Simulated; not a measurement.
# SeH2, PBE with spin-orbit coupling: a self-consistent calculation at fixed positions

Program: an electronic-structure code (development build), plane waves with its own PAW datasets. The cell matches entry 1539478 of the Crystallography Open Database, at 1.010 times its volume per atom.

## Input

Lengths are in Å, energies in eV and positions fractional. Keys for the starting density, mixing and convergence are left out.

```yaml
crystal:
  lattice:
    - [0.0, 3.022406, 3.022406]
    - [3.022406, 0.0, 3.022406]
    - [3.022406, 3.022406, 0.0]
  atoms:
    - { symbol: Se, position: [0.0, 0.0, 0.0] }
    - { symbol: H, position: [0.25, 0.25, 0.25] }
    - { symbol: H, position: [0.75, 0.75, 0.75] }
kpoints:
  mp_grid: { grid: [5, 5, 5], shift: [0.0, 0.0, 0.0] }
magnetization:
  noncollinear: true
  spin_orbit: true
scf:
  occupations: { method: fermi_dirac, width: 0.0289 }
hamiltonian:
  pseudopotentials: { kind: paw_fr }
  xc: pbe
basis:
  ecutwfc: 420
```

## Result

- Free energy: -5496.8158 eV per cell, -1832.2719 eV per atom (its zero depends on the PAW datasets)
- Energy extrapolated to zero smearing: -5496.8122 eV per cell
- Valence electrons: 18
- k-points at the start of the run: 10
- Spin: spinor wavefunctions, with every site's spin moment under 0.01 μB

Electrons near each atom are the smooth valence density's integral over a sphere (radii in Å: Se 1.40, H 0.66). The spheres may overlap, only waves up to 11 Å⁻¹ are summed, and the values aren't ionic charges.

| Atom | Electrons |
|---|---|
| Se 1 | 14.48 |
| H 2 | 0.40 |
| H 3 | 0.40 |

Long-wave Fourier components of the smooth valence density, as its integral over the cell times exp(-iG·r), in electrons:

| h k l | d, Å | Re | Im |
|---|---|---|---|
| 0 0 1 | 3.490 | 11.7 | 0.00 |
| 0 1 0 | 3.490 | 11.7 | 0.00 |
| 1 0 0 | 3.490 | 11.7 | 0.00 |
| 1 1 1 | 3.490 | 11.7 | 0.00 |
| 0 1 1 | 3.022 | 9.71 | 0.00 |
| 1 0 1 | 3.022 | 9.71 | 0.00 |
| 1 1 0 | 3.022 | 9.71 | 0.00 |
| 0 1 -1 | 2.137 | 8.93 | 0.00 |
| 1 0 -1 | 2.137 | 8.93 | 0.00 |
| 1 1 2 | 2.137 | 8.93 | 0.00 |
| 1 2 1 | 2.137 | 8.93 | 0.00 |
| 1 -1 0 | 2.137 | 8.93 | 0.00 |
| 2 1 1 | 2.137 | 8.93 | 0.00 |
| 0 1 2 | 1.823 | 7.07 | 0.00 |

A later search on this cell and these settings reached a state 3.5 meV per atom lower, so the state above isn't the ground state.
